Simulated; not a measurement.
# Cu2N2, LDA: a self-consistent calculation at fixed positions

Program: an electronic-structure code (development build), plane waves with its own PAW datasets. The cell is a known structure type with other elements put in, at an estimated volume. It was generated, and needn't be a real material.

## Input

Lengths are in Å, energies in eV and positions fractional. Keys for the starting density, mixing and convergence are left out.

```yaml
crystal:
  lattice:
    - [1.48134901, 2.56577103, 0.0]
    - [-1.48134901, 2.56577103, 0.0]
    - [0.0, 0.0, 4.81298682]
  atoms:
    - { symbol: Cu, position: [0.3333, 0.3334, 0.0], spin: 1, spin_axis: [1.0, 0.0, 0.0] }
    - { symbol: Cu, position: [0.6666, 0.6667, 0.5], spin: 1, spin_axis: [1.0, 0.0, 0.0] }
    - { symbol: "N", position: [0.3333, 0.3334, 0.375] }
    - { symbol: "N", position: [0.6666, 0.6667, 0.875] }
kpoints:
  mp_grid: { grid: [7, 7, 4], shift: [0.0, 0.0, 0.5] }
magnetization:
  noncollinear: true
  spin_orbit: false
  spin_spiral: { q: [0.0, 0.0, 0.0] }
scf:
  occupations: { method: fermi_dirac, width: 0.0125 }
hamiltonian:
  pseudopotentials: { kind: paw }
  xc: lda
basis:
  ecutwfc: 420
```

## Result

- Free energy: -13855.1495 eV per cell, -3463.7874 eV per atom (its zero depends on the PAW datasets)
- Energy extrapolated to zero smearing: -13855.1490 eV per cell
- Valence electrons: 48
- k-points at the start of the run: 32
- Spin: spinor wavefunctions, with every site's spin moment under 0.01 μB

Electrons near each atom are the smooth valence density's integral over a sphere (radii in Å: Cu 1.40, N 1.02). The spheres may overlap, only waves up to 11 Å⁻¹ are summed, and the values aren't ionic charges.

| Atom | Electrons |
|---|---|
| Cu 1 | 20.24 |
| Cu 2 | 20.24 |
| N 3 | 5.10 |
| N 4 | 5.10 |

Long-wave Fourier components of the smooth valence density, as its integral over the cell times exp(-iG·r), in electrons:

| h k l | d, Å | Re | Im |
|---|---|---|---|
| 0 1 0 | 2.566 | -16.2 | 0.01 |
| 1 0 0 | 2.566 | -16.2 | -0.01 |
| 1 1 0 | 2.566 | -16.2 | 0.00 |
| 0 0 2 | 2.406 | 25.7 | 5.41 |
| 0 1 1 | 2.264 | -3.06 | -18.4 |
| 0 1 -1 | 2.264 | 3.04 | -18.4 |
| 1 0 1 | 2.264 | -3.04 | -18.4 |
| 1 0 -1 | 2.264 | 3.06 | -18.4 |
| 1 1 1 | 2.264 | 3.05 | 18.4 |
| 1 1 -1 | 2.264 | -3.05 | 18.4 |
| 0 1 2 | 1.755 | -10.1 | -1.55 |
| 0 1 -2 | 1.755 | -10.1 | 1.56 |
| 1 0 2 | 1.755 | -10.1 | -1.56 |
| 1 0 -2 | 1.755 | -10.1 | 1.55 |

This state isn't known to be the ground state.
